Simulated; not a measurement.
# SnB2O6Mg, PBE: a self-consistent calculation at fixed positions

Program: an electronic-structure code (development build), plane waves with its own PAW datasets. The cell is strained, with displaced atoms. It was generated, and needn't be a real material.

## Input

Lengths are in Å, energies in eV and positions fractional. Keys for the starting density, mixing and convergence are left out.

```yaml
crystal:
  lattice:
    - [2.431168, 4.122413, 0.025165]
    - [-2.299407, 4.046341, -0.030914]
    - [-2.284035, 1.31991, 4.981454]
  atoms:
    - { symbol: Sn, position: [0.504947, 0.9879, 0.505652] }
    - { symbol: B, position: [0.255641, 0.471967, 0.810739] }
    - { symbol: B, position: [0.746693, 0.530098, 0.196461] }
    - { symbol: O, position: [0.521299, 0.245358, 0.738054] }
    - { symbol: O, position: [0.229978, 0.797042, 0.733423] }
    - { symbol: O, position: [0.977926, 0.512381, 0.730848] }
    - { symbol: O, position: [0.47105, 0.75905, 0.264116] }
    - { symbol: O, position: [0.76277, 0.218694, 0.25896] }
    - { symbol: O, position: [0.023313, 0.500713, 0.260901] }
    - { symbol: Mg, position: [0.002694, 0.990958, 0.008759] }
kpoints:
  mp_grid: { grid: [5, 5, 4], shift: [0.5, 0.0, 0.5] }
magnetization:
  spin_polarized: false
scf:
  occupations: { method: methfessel_paxton, width: 0.2764 }
  lower_state_search: "off"
hamiltonian:
  pseudopotentials: { kind: paw }
  xc: pbe
basis:
  ecutwfc: 420
```

## Result

- Free energy: -11669.1468 eV per cell, -1166.9147 eV per atom (its zero depends on the PAW datasets)
- Energy extrapolated to zero smearing: -11669.1468 eV per cell
- Valence electrons: 66
- k-points at the start of the run: 50
- Spin: not polarised

Electrons near each atom are the smooth valence density's integral over a sphere (radii in Å: Sn 1.40, B 1.15, O 0.95, Mg 1.40). The spheres may overlap, only waves up to 11 Å⁻¹ are summed, and the values aren't ionic charges.

| Atom | Electrons |
|---|---|
| Sn 1 | 12.36 |
| B 2 | 5.86 |
| B 3 | 5.95 |
| O 4 | 5.88 |
| O 5 | 5.94 |
| O 6 | 5.97 |
| O 7 | 5.89 |
| O 8 | 5.96 |
| O 9 | 5.96 |
| Mg 10 | 9.35 |

Long-wave Fourier components of the smooth valence density, as the integral over the cell of the density times exp(-iG·r), in electrons:

| h k l | d, Å | Re | Im |
|---|---|---|---|
| 0 0 1 | 5.009 | -3.89 | -0.15 |
| 1 0 0 | 4.021 | -0.80 | -0.08 |
| 1 1 0 | 3.942 | -1.09 | 0.09 |
| 0 1 1 | 3.877 | -1.60 | -0.31 |
| 1 0 -1 | 3.603 | 6.79 | 0.38 |
| 0 1 0 | 3.587 | 6.70 | 1.42 |
| 1 1 1 | 3.584 | 6.47 | 0.00 |
| 1 0 1 | 2.813 | 22.3 | -0.72 |
| 1 1 -1 | 2.767 | 22.5 | 1.51 |
| 0 1 2 | 2.721 | 21.8 | -0.26 |
| 0 0 2 | 2.505 | -11.5 | -1.83 |
| 0 1 -1 | 2.435 | -0.35 | -0.59 |
| 1 1 2 | 2.418 | -0.90 | -0.34 |
| 1 0 -2 | 2.412 | -1.15 | 1.00 |

This state isn't known to be the ground state.
